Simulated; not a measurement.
# Ba2BiYO6, PBE: a self-consistent calculation at fixed positions

Program: an electronic-structure code (development build), plane waves with its own PAW datasets. The cell is strained, with displaced atoms. It was generated, and needn't be a real material.

## Input

Lengths are in Å, energies in eV and positions fractional. Keys for the starting density, mixing and convergence are left out.

```yaml
crystal:
  lattice:
    - [0.09399, 4.440094, 4.346511]
    - [4.5252, 0.016458, 4.424042]
    - [4.427148, 4.419573, 0.114511]
  atoms:
    - { symbol: Ba, position: [0.234728, 0.252975, 0.241418] }
    - { symbol: Ba, position: [0.784134, 0.700729, 0.744158] }
    - { symbol: Bi, position: [0.991328, 0.039482, 0.992995] }
    - { symbol: "Y", position: [0.495266, 0.528799, 0.479723] }
    - { symbol: O, position: [0.724576, 0.259456, 0.248598] }
    - { symbol: O, position: [0.254228, 0.761503, 0.206081] }
    - { symbol: O, position: [0.19788, 0.788382, 0.724252] }
    - { symbol: O, position: [0.756631, 0.228014, 0.763112] }
    - { symbol: O, position: [0.280441, 0.26911, 0.698061] }
    - { symbol: O, position: [0.747158, 0.719366, 0.265517] }
kpoints:
  mp_grid: { grid: [4, 4, 4], shift: [0.0, 0.0, 0.0] }
magnetization:
  spin_polarized: false
scf:
  occupations: { method: cold, width: 0.0147 }
  lower_state_search: "off"
hamiltonian:
  pseudopotentials: { kind: paw }
  xc: pbe
basis:
  ecutwfc: 420
```

## Result

- Free energy: -31556.1587 eV per cell, -3155.6159 eV per atom (its zero depends on the PAW datasets)
- Energy extrapolated to zero smearing: -31556.1587 eV per cell
- Valence electrons: 82
- k-points at the start of the run: 36
- Spin: not polarised

Electrons near each atom are the smooth valence density's integral over a sphere (radii in Å: Ba 1.40, Bi 1.40, Y 1.40, O 0.95). The spheres may overlap, only waves up to 11 Å⁻¹ are summed, and the values aren't ionic charges.

| Atom | Electrons |
|---|---|
| Ba 1 | 7.31 |
| Ba 2 | 7.34 |
| Bi 3 | 12.91 |
| Y 4 | 9.49 |
| O 5 | 5.63 |
| O 6 | 5.61 |
| O 7 | 5.59 |
| O 8 | 5.62 |
| O 9 | 5.63 |
| O 10 | 5.68 |

Long-wave Fourier components of the smooth valence density, as the integral over the cell of the density times exp(-iG·r), in electrons:

| h k l | d, Å | Re | Im |
|---|---|---|---|
| 1 1 1 | 5.159 | 2.80 | -1.51 |
| 0 1 0 | 5.132 | 1.43 | -1.75 |
| 1 0 0 | 5.012 | 5.12 | 0.56 |
| 0 0 1 | 4.981 | 2.25 | -0.59 |
| 0 1 1 | 4.426 | 17.1 | -0.98 |
| 1 0 1 | 4.421 | 16.7 | 5.47 |
| 1 1 0 | 4.325 | 17.2 | -2.57 |
| 1 2 1 | 3.163 | 10.8 | -2.31 |
| 1 -1 0 | 3.130 | 11.5 | -1.91 |
| 1 1 2 | 3.126 | 12.2 | -1.51 |
| 2 1 1 | 3.105 | 10.6 | 3.19 |
| 0 1 -1 | 3.079 | 11.3 | -4.17 |
| 1 0 -1 | 3.028 | 11.3 | -2.02 |
| 1 2 2 | 2.697 | 2.78 | -1.97 |

This state isn't known to be the ground state.
